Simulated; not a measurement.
# CuTa2Ge2O8, a composed functional: a self-consistent calculation at fixed positions

Program: an electronic-structure code (development build), plane waves with its own PAW datasets. The cell is a slab in vacuum. It was generated, and needn't be a real material.

## Input

Lengths are in Å, energies in eV and positions fractional. Keys for the starting density, mixing and convergence are left out.

```yaml
crystal:
  lattice:
    - [6.61134, 0.0, 0.0]
    - [0.29607, 4.83705, 0.0]
    - [0.0, 0.0, 16.160839]
  atoms:
    - { symbol: Cu, position: [0.615974, 0.700452, 0.152678] }
    - { symbol: Ta, position: [0.248581, 0.304169, 0.065095] }
    - { symbol: Ta, position: [0.986307, 0.101552, 0.230539] }
    - { symbol: Ge, position: [0.465921, 0.183685, 0.251565] }
    - { symbol: Ge, position: [0.768633, 0.193551, 0.053458] }
    - { symbol: O, position: [0.508003, 0.510232, 0.24926] }
    - { symbol: O, position: [0.714174, 0.882255, 0.051368] }
    - { symbol: O, position: [0.655669, 0.014881, 0.213289] }
    - { symbol: O, position: [0.561039, 0.384859, 0.088152] }
    - { symbol: O, position: [0.289661, 0.136432, 0.191613] }
    - { symbol: O, position: [0.940033, 0.233413, 0.101948] }
    - { symbol: O, position: [0.190568, 0.729187, 0.041184] }
    - { symbol: O, position: [0.018409, 0.671032, 0.25884] }
kpoints:
  mp_grid: { grid: [3, 4, 1], shift: [0.5, 0.0, 0.0] }
magnetization:
  spin_polarized: false
scf:
  occupations: { method: fermi_dirac }
  lower_state_search: "off"
hamiltonian:
  pseudopotentials: { kind: paw }
  xc: { exchange: r2scan, correlation: pbe }
basis:
  ecutwfc: 500
```

## Result

- Free energy: -39652.3799 eV per cell, -3050.1831 eV per atom (its zero depends on the PAW datasets)
- Energy extrapolated to zero smearing: -39652.2305 eV per cell
- Valence electrons: 121
- k-points at the start of the run: 7
- Spin: not polarised

Electrons near each atom are the smooth valence density's integral over a sphere (radii in Å: Cu 1.40, Ta 1.40, Ge 1.40, O 0.95). The spheres may overlap, only waves up to 11 Å⁻¹ are summed, and the values aren't ionic charges.

| Atom | Electrons |
|---|---|
| Cu 1 | 19.16 |
| Ta 2 | 10.75 |
| Ta 3 | 10.73 |
| Ge 4 | 16.40 |
| Ge 5 | 16.94 |
| O 6 | 5.84 |
| O 7 | 5.90 |
| O 8 | 5.99 |
| O 9 | 5.87 |
| O 10 | 6.04 |
| O 11 | 6.29 |
| O 12 | 5.48 |
| O 13 | 5.47 |

Long-wave Fourier components of the smooth valence density, as its integral over the cell times exp(-iG·r), in electrons:

| h k l | d, Å | Re | Im |
|---|---|---|---|
| 0 0 1 | 16.161 | 61.0 | -84.4 |
| 0 0 2 | 8.080 | -19.4 | -58.8 |
| 1 0 0 | 6.599 | -17.0 | 15.0 |
| 1 0 1 | 6.109 | 3.82 | 27.5 |
| 1 0 -1 | 6.109 | -15.1 | -4.28 |
| 0 0 3 | 5.387 | -12.8 | -4.03 |
| 1 0 2 | 5.111 | 25.7 | 12.8 |
| 1 0 -2 | 5.111 | -2.70 | -8.68 |
| 0 1 0 | 4.837 | 8.47 | -18.5 |
| 0 1 1 | 4.634 | -9.56 | -17.1 |
| 0 1 -1 | 4.634 | 12.9 | -2.23 |
| 1 0 3 | 4.173 | 21.9 | -11.5 |
| 1 0 -3 | 4.173 | 2.77 | -3.57 |
| 0 1 2 | 4.150 | -12.2 | -2.09 |

This state isn't known to be the ground state.
